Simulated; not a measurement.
# Ru6Ce6Si6, PBE: a self-consistent calculation at fixed positions

Program: an electronic-structure code (development build), plane waves with its own PAW datasets. The cell is a slab in vacuum. It was generated, and needn't be a real material.

## Input

Lengths are in Å, energies in eV and positions fractional. Keys for the starting density, mixing and convergence are left out.

```yaml
crystal:
  lattice:
    - [4.132571, 0.0, 0.0]
    - [0.104607, -4.333472, 0.0]
    - [0.0, 0.0, 28.42679]
  atoms:
    - { symbol: Ru, position: [0.271809, 0.749837, 0.120226] }
    - { symbol: Ru, position: [0.279366, 0.768321, 0.361828] }
    - { symbol: Ru, position: [0.281013, 0.764713, 0.603896] }
    - { symbol: Ru, position: [0.814561, 0.227947, 0.12315] }
    - { symbol: Ru, position: [0.794423, 0.271749, 0.36257] }
    - { symbol: Ru, position: [0.775836, 0.271347, 0.60748] }
    - { symbol: Ce, position: [0.245754, 0.248, 0.040667] }
    - { symbol: Ce, position: [0.263498, 0.267414, 0.282914] }
    - { symbol: Ce, position: [0.244768, 0.280017, 0.524557] }
    - { symbol: Ce, position: [0.781174, 0.763252, 0.196611] }
    - { symbol: Ce, position: [0.808862, 0.747614, 0.441904] }
    - { symbol: Ce, position: [0.807445, 0.744289, 0.685131] }
    - { symbol: Si, position: [0.268164, 0.258406, 0.157963] }
    - { symbol: Si, position: [0.238978, 0.255526, 0.406642] }
    - { symbol: Si, position: [0.29603, 0.249272, 0.647587] }
    - { symbol: Si, position: [0.737127, 0.746348, 0.078241] }
    - { symbol: Si, position: [0.815623, 0.760075, 0.323604] }
    - { symbol: Si, position: [0.777311, 0.770264, 0.562855] }
kpoints:
  mp_grid: { grid: [4, 4, 1], shift: [0.0, 0.0, 0.0] }
magnetization:
  spin_polarized: false
scf:
  occupations: { method: fermi_dirac }
  lower_state_search: "off"
hamiltonian:
  pseudopotentials: { kind: paw }
  xc: pbe
basis:
  ecutwfc: 420
```

## Result

- Free energy: -78550.9168 eV per cell, -4363.9398 eV per atom (its zero depends on the PAW datasets)
- Energy extrapolated to zero smearing: -78550.2045 eV per cell
- Valence electrons: 192
- k-points at the start of the run: 10
- Spin: not polarised

Electrons near each atom are the smooth valence density's integral over a sphere (radii in Å: Ru 1.40, Ce 1.40, Si 1.40). The spheres may overlap, only waves up to 11 Å⁻¹ are summed, and the values aren't ionic charges.

| Atom | Electrons |
|---|---|
| Ru 1 | 15.53 |
| Ru 2 | 15.47 |
| Ru 3 | 15.41 |
| Ru 4 | 15.58 |
| Ru 5 | 15.48 |
| Ru 6 | 15.42 |
| Ce 7 | 9.34 |
| Ce 8 | 9.35 |
| Ce 9 | 9.35 |
| Ce 10 | 9.39 |
| Ce 11 | 9.37 |
| Ce 12 | 9.34 |
| Si 13 | 4.13 |
| Si 14 | 3.80 |
| Si 15 | 3.78 |
| Si 16 | 3.73 |
| Si 17 | 3.96 |
| Si 18 | 3.75 |

Long-wave Fourier components of the smooth valence density, as the integral over the cell of the density times exp(-iG·r), in electrons:

| h k l | d, Å | Re | Im |
|---|---|---|---|
| 0 0 1 | 28.427 | -42.7 | -50.2 |
| 0 0 2 | 14.213 | 7.31 | -49.5 |
| 0 0 3 | 9.476 | 21.8 | -14.6 |
| 0 0 4 | 7.107 | -69.3 | -20.3 |
| 0 0 5 | 5.685 | 8.14 | 21.4 |
| 0 0 6 | 4.738 | -0.91 | 9.57 |
| 0 1 0 | 4.333 | -0.74 | 0.34 |
| 0 1 1 | 4.284 | -0.41 | -6.03 |
| 0 1 -1 | 4.284 | 7.25 | -3.22 |
| 0 1 2 | 4.145 | 0.79 | -9.78 |
| 0 1 -2 | 4.145 | -2.31 | -6.47 |
| 1 0 0 | 4.131 | 10.5 | -2.21 |
| 1 0 1 | 4.088 | -6.63 | -7.90 |
| 1 0 -1 | 4.088 | 3.08 | -0.61 |

This state isn't known to be the ground state. Spin polarisation was switched off, and a magnetic state may lie much lower.
